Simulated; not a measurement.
# Ti8Ru8, PBE: a self-consistent calculation at fixed positions

Program: an electronic-structure code (development build), plane waves with its own PAW datasets. The cell is strained, with displaced atoms. It was generated, and needn't be a real material.

## Input

Lengths are in Å, energies in eV and positions fractional. Keys for the starting density, mixing and convergence are left out.

```yaml
crystal:
  lattice:
    - [6.10748, 3.035653, 0.118048]
    - [-0.066798, 6.322951, 3.257782]
    - [0.081109, 0.073878, 6.367809]
  atoms:
    - { symbol: Ti, position: [0.252658, 0.141765, 0.155527] }
    - { symbol: Ti, position: [0.235931, 0.117616, 0.711053] }
    - { symbol: Ti, position: [0.230476, 0.631742, 0.445393] }
    - { symbol: Ti, position: [0.248021, 0.639202, 0.929997] }
    - { symbol: Ti, position: [0.73113, 0.365175, 0.059698] }
    - { symbol: Ti, position: [0.755828, 0.37463, 0.570179] }
    - { symbol: Ti, position: [0.742259, 0.903898, 0.30055] }
    - { symbol: Ti, position: [0.759719, 0.869995, 0.827789] }
    - { symbol: Ru, position: [0.002792, 0.996592, 0.000708] }
    - { symbol: Ru, position: [0.041372, 0.952528, 0.540985] }
    - { symbol: Ru, position: [0.988174, 0.515479, 0.237558] }
    - { symbol: Ru, position: [0.003985, 0.506284, 0.750941] }
    - { symbol: Ru, position: [0.505348, 0.227468, 0.39767] }
    - { symbol: Ru, position: [0.493746, 0.274472, 0.84838] }
    - { symbol: Ru, position: [0.485105, 0.729738, 0.153661] }
    - { symbol: Ru, position: [0.490744, 0.765676, 0.611761] }
kpoints:
  mp_grid: { grid: [3, 3, 3], shift: [0.5, 0.5, 0.0] }
magnetization:
  spin_polarized: false
scf:
  occupations: { method: fermi_dirac }
  lower_state_search: "off"
hamiltonian:
  pseudopotentials: { kind: paw }
  xc: pbe
basis:
  ecutwfc: 420
```

## Result

- Free energy: -67036.1099 eV per cell, -4189.7569 eV per atom (its zero depends on the PAW datasets)
- Energy extrapolated to zero smearing: -67035.9787 eV per cell
- Valence electrons: 224
- k-points at the start of the run: 14
- Spin: not polarised

Electrons near each atom are the smooth valence density's integral over a sphere (radii in Å: Ti 1.40, Ru 1.40). The spheres may overlap, only waves up to 11 Å⁻¹ are summed, and the values aren't ionic charges.

| Atom | Electrons |
|---|---|
| Ti 1 | 11.04 |
| Ti 2 | 11.13 |
| Ti 3 | 11.28 |
| Ti 4 | 11.30 |
| Ti 5 | 10.99 |
| Ti 6 | 11.05 |
| Ti 7 | 11.06 |
| Ti 8 | 11.06 |
| Ru 9 | 15.33 |
| Ru 10 | 15.34 |
| Ru 11 | 15.14 |
| Ru 12 | 15.25 |
| Ru 13 | 15.16 |
| Ru 14 | 15.29 |
| Ru 15 | 15.18 |
| Ru 16 | 15.19 |

Long-wave Fourier components of the smooth valence density, as its integral over the cell times exp(-iG·r), in electrons:

| h k l | d, Å | Re | Im |
|---|---|---|---|
| 1 0 0 | 6.157 | 0.99 | -5.40 |
| 0 1 0 | 5.677 | 0.82 | 5.30 |
| 0 1 1 | 5.574 | 1.83 | -3.07 |
| 0 0 1 | 5.529 | 0.59 | 6.28 |
| 1 1 0 | 5.518 | 4.85 | 4.21 |
| 1 1 1 | 4.718 | 0.32 | 2.78 |
| 1 0 -1 | 4.557 | 0.54 | -3.53 |
| 1 0 1 | 3.779 | 8.62 | 5.43 |
| 1 -1 -1 | 3.722 | 3.39 | -1.06 |
| 1 2 1 | 3.495 | 4.39 | -2.76 |
| 1 -1 0 | 3.492 | -4.26 | -8.40 |
| 1 1 -1 | 3.407 | 2.03 | -4.16 |
| 2 1 0 | 3.382 | -5.84 | -0.33 |
| 0 2 1 | 3.267 | -5.53 | -3.87 |

This state isn't known to be the ground state.
